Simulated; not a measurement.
# Er6S6, PBE: a self-consistent calculation at fixed positions

Program: an electronic-structure code (development build), plane waves with its own PAW datasets. The cell is a slab in vacuum. It was generated, and needn't be a real material.

## Input

Lengths are in Å, energies in eV and positions fractional. Keys for the starting density, mixing and convergence are left out.

```yaml
crystal:
  lattice:
    - [3.781154, 0.0, 0.0]
    - [-1.874465, -3.319553, 0.0]
    - [0.0, 0.0, 29.613487]
  atoms:
    - { symbol: Er, position: [0.783675, 0.230724, 0.075559] }
    - { symbol: Er, position: [0.421812, 0.596738, 0.190628] }
    - { symbol: Er, position: [0.085894, 0.906352, 0.277631] }
    - { symbol: Er, position: [0.642035, 0.180144, 0.380817] }
    - { symbol: Er, position: [0.485081, 0.628196, 0.48468] }
    - { symbol: Er, position: [0.129756, 0.992785, 0.576536] }
    - { symbol: S, position: [0.375053, 0.576838, 0.018973] }
    - { symbol: S, position: [0.044223, 0.832749, 0.120646] }
    - { symbol: S, position: [0.749228, 0.346865, 0.231295] }
    - { symbol: S, position: [0.41366, 0.562443, 0.331789] }
    - { symbol: S, position: [0.010187, 0.852002, 0.430981] }
    - { symbol: S, position: [0.795703, 0.297687, 0.524014] }
kpoints:
  mp_grid: { grid: [6, 5, 1], shift: [0.0, 0.0, 0.0] }
magnetization:
  spin_polarized: false
scf:
  occupations: { method: fermi_dirac }
  lower_state_search: "off"
hamiltonian:
  pseudopotentials: { kind: paw }
  xc: pbe
basis:
  ecutwfc: 420
```

## Result

- Free energy: -77946.7789 eV per cell, -6495.5649 eV per atom (its zero depends on the PAW datasets)
- Energy extrapolated to zero smearing: -77945.3148 eV per cell
- Valence electrons: 168
- k-points at the start of the run: 16
- Spin: not polarised

Electrons near each atom are the smooth valence density's integral over a sphere (radii in Å: Er 1.40, S 1.32). The spheres may overlap, only waves up to 11 Å⁻¹ are summed, and the values aren't ionic charges.

| Atom | Electrons |
|---|---|
| Er 1 | 20.19 |
| Er 2 | 20.35 |
| Er 3 | 20.36 |
| Er 4 | 20.29 |
| Er 5 | 20.50 |
| Er 6 | 20.09 |
| S 7 | 5.18 |
| S 8 | 5.54 |
| S 9 | 5.93 |
| S 10 | 5.62 |
| S 11 | 5.66 |
| S 12 | 5.76 |

Long-wave Fourier components of the smooth valence density, as its integral over the cell times exp(-iG·r), in electrons:

| h k l | d, Å | Re | Im |
|---|---|---|---|
| 0 0 1 | 29.613 | -36.8 | -76.3 |
| 0 0 2 | 14.807 | 18.2 | -17.6 |
| 0 0 3 | 9.871 | -16.3 | 1.33 |
| 0 0 4 | 7.403 | 7.72 | -23.4 |
| 0 0 5 | 5.923 | 2.28 | -5.66 |
| 0 0 6 | 4.936 | -19.2 | -19.0 |
| 0 0 7 | 4.231 | -12.8 | -2.75 |
| 0 0 8 | 3.702 | -7.83 | 13.0 |
| 0 1 0 | 3.320 | 8.32 | 2.40 |
| 0 1 1 | 3.299 | -11.1 | -5.55 |
| 0 1 -1 | 3.299 | -17.1 | -14.8 |
| 1 0 0 | 3.292 | -9.53 | 0.51 |
| 0 0 9 | 3.290 | -31.7 | -4.45 |
| 1 -1 0 | 3.279 | 3.33 | -0.49 |

This state isn't known to be the ground state.
